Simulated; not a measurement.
# Dy2N2, PBE: a self-consistent calculation at fixed positions

Program: an electronic-structure code (development build), plane waves with its own PAW datasets. The cell is strained, with displaced atoms. It was generated, and needn't be a real material.

## Input

Lengths are in Å, energies in eV and positions fractional. Keys for the starting density, mixing and convergence are left out.

```yaml
crystal:
  lattice:
    - [-2.377244, 4.951016, 2.431228]
    - [2.419128, 0.025426, 2.422259]
    - [2.416946, 2.481555, 0.027608]
  atoms:
    - { symbol: Dy, position: [0.979599, 0.986823, 0.988845], spin: 5.0 }
    - { symbol: Dy, position: [0.501213, 0.450303, 0.136259], spin: 5.0 }
    - { symbol: "N", position: [0.255713, 0.773176, 0.49248], spin: 0.0 }
    - { symbol: "N", position: [0.738864, 0.295686, 0.518644], spin: 0.0 }
kpoints:
  mp_grid: { grid: [3, 6, 6], shift: [0.0, 0.0, 0.5] }
magnetization:
  spin_polarized: true
scf:
  occupations: { method: fermi_dirac }
hamiltonian:
  pseudopotentials: { kind: paw }
  xc: pbe
basis:
  ecutwfc: 420
```

## Result

- Free energy: -21984.1428 eV per cell, -5496.0357 eV per atom (its zero depends on the PAW datasets)
- Energy extrapolated to zero smearing: -21983.9937 eV per cell
- Valence electrons: 50
- k-points at the start of the run: 54
- Spin: collinear
- Total spin moment of the cell: about 10.0 μB

Electrons near each atom are the smooth valence density's integral over a sphere (radii in Å: Dy 1.40, N 1.02). The spheres may overlap, only waves up to 11 Å⁻¹ are summed, and the values aren't ionic charges. The spin moments are the program's own, from other spheres that don't overlap.

| Atom | Electrons | Spin moment, μB |
|---|---|---|
| Dy 1 | 17.98 | 4.81 |
| Dy 2 | 18.15 | 4.84 |
| N 3 | 4.84 | 0.05 |
| N 4 | 4.93 | 0.03 |

Long-wave Fourier components of the smooth valence density, as its integral over the cell times exp(-iG·r), in electrons:

| h k l | d, Å | Re | Im |
|---|---|---|---|
| 1 0 0 | 5.603 | -0.64 | 2.28 |
| 1 0 1 | 2.960 | 3.91 | 11.9 |
| 0 1 1 | 2.928 | 2.67 | 8.02 |
| 0 1 0 | 2.909 | 0.05 | -2.67 |
| 1 1 1 | 2.834 | 15.4 | -1.41 |
| 2 0 0 | 2.801 | 16.9 | 2.62 |
| 1 -1 0 | 2.795 | 16.8 | -4.73 |
| 0 0 1 | 2.791 | 13.1 | -7.96 |
| 2 0 1 | 2.472 | 22.9 | -4.73 |
| 1 1 0 | 2.410 | 25.7 | 4.16 |
| 1 -1 -1 | 2.407 | 24.8 | 6.55 |
| 2 1 1 | 2.258 | 0.51 | 9.15 |
| 2 -1 0 | 2.228 | 1.26 | 4.98 |
| 1 0 -1 | 2.202 | 3.86 | -6.61 |

This state isn't known to be the ground state. An open f shell has many self-consistent states, and a run often ends in a higher one.
